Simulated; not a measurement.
# Ag6Se4C, PBEsol: a self-consistent calculation at fixed positions

Program: an electronic-structure code (development build), plane waves with its own PAW datasets. The cell is a crystal's, with a point defect. It was generated, and needn't be a real material.

## Input

Lengths are in Å, energies in eV and positions fractional. Keys for the starting density, mixing and convergence are left out.

```yaml
crystal:
  lattice:
    - [0.084011, 3.842714, -0.072664]
    - [7.381373, -1.762619, -0.029459]
    - [3.264326, 0.201884, -7.749587]
  atoms:
    - { symbol: Ag, position: [0.124151, 0.115302, 0.620755] }
    - { symbol: Ag, position: [0.950296, 0.87726, 0.37201] }
    - { symbol: Se, position: [0.592796, 0.045451, 0.782943] }
    - { symbol: Se, position: [0.491796, 0.957886, 0.23686] }
    - { symbol: Ag, position: [0.561669, 0.147599, 0.352136] }
    - { symbol: Ag, position: [0.422583, 0.796788, 0.633748] }
    - { symbol: Ag, position: [0.679475, 0.379409, 0.544734] }
    - { symbol: Ag, position: [0.329504, 0.617547, 0.416179] }
    - { symbol: Se, position: [0.20848, 0.405656, 0.309004] }
    - { symbol: Se, position: [0.821621, 0.620022, 0.688733] }
    - { symbol: C, position: [0.940588, 0.737513, 0.042671] }
kpoints:
  mp_grid: { grid: [5, 3, 3], shift: [0.5, 0.0, 0.5] }
magnetization:
  spin_polarized: false
scf:
  occupations: { method: gaussian, width: 0.0231 }
  lower_state_search: "off"
hamiltonian:
  pseudopotentials: { kind: paw }
  xc: pbesol
basis:
  ecutwfc: 420
```

## Result

- Free energy: -67060.6703 eV per cell, -6096.4246 eV per atom (its zero depends on the PAW datasets)
- Energy extrapolated to zero smearing: -67060.6695 eV per cell
- Valence electrons: 182
- k-points at the start of the run: 23
- Spin: not polarised

Electrons near each atom are the smooth valence density's integral over a sphere (radii in Å: Ag 1.40, Se 1.40, C 1.06). The spheres may overlap, only waves up to 11 Å⁻¹ are summed, and the values aren't ionic charges.

| Atom | Electrons |
|---|---|
| Ag 1 | 18.62 |
| Ag 2 | 18.87 |
| Se 3 | 15.34 |
| Se 4 | 16.42 |
| Ag 5 | 18.84 |
| Ag 6 | 18.65 |
| Ag 7 | 18.55 |
| Ag 8 | 18.87 |
| Se 9 | 15.49 |
| Se 10 | 15.47 |
| C 11 | 2.86 |

Long-wave Fourier components of the smooth valence density, as its integral over the cell times exp(-iG·r), in electrons:

| h k l | d, Å | Re | Im |
|---|---|---|---|
| 0 0 1 | 7.717 | -82.9 | -6.81 |
| 0 1 0 | 6.814 | 20.5 | 8.16 |
| 0 1 1 | 6.552 | 1.94 | 0.11 |
| 0 1 -1 | 4.329 | 12.2 | 0.81 |
| 0 1 2 | 4.130 | -21.2 | 0.93 |
| 0 0 2 | 3.858 | -25.3 | 5.70 |
| 1 0 0 | 3.720 | -26.7 | -0.33 |
| 0 2 1 | 3.704 | 31.7 | -7.45 |
| 1 -1 0 | 3.670 | -18.2 | -0.47 |
| 1 0 1 | 3.554 | -11.0 | 9.76 |
| 1 -1 -1 | 3.411 | -16.2 | -0.85 |
| 0 2 0 | 3.407 | 11.6 | -7.04 |
| 0 2 2 | 3.276 | -20.7 | 19.2 |
| 1 -1 1 | 3.225 | 9.09 | 5.49 |

This state isn't known to be the ground state.
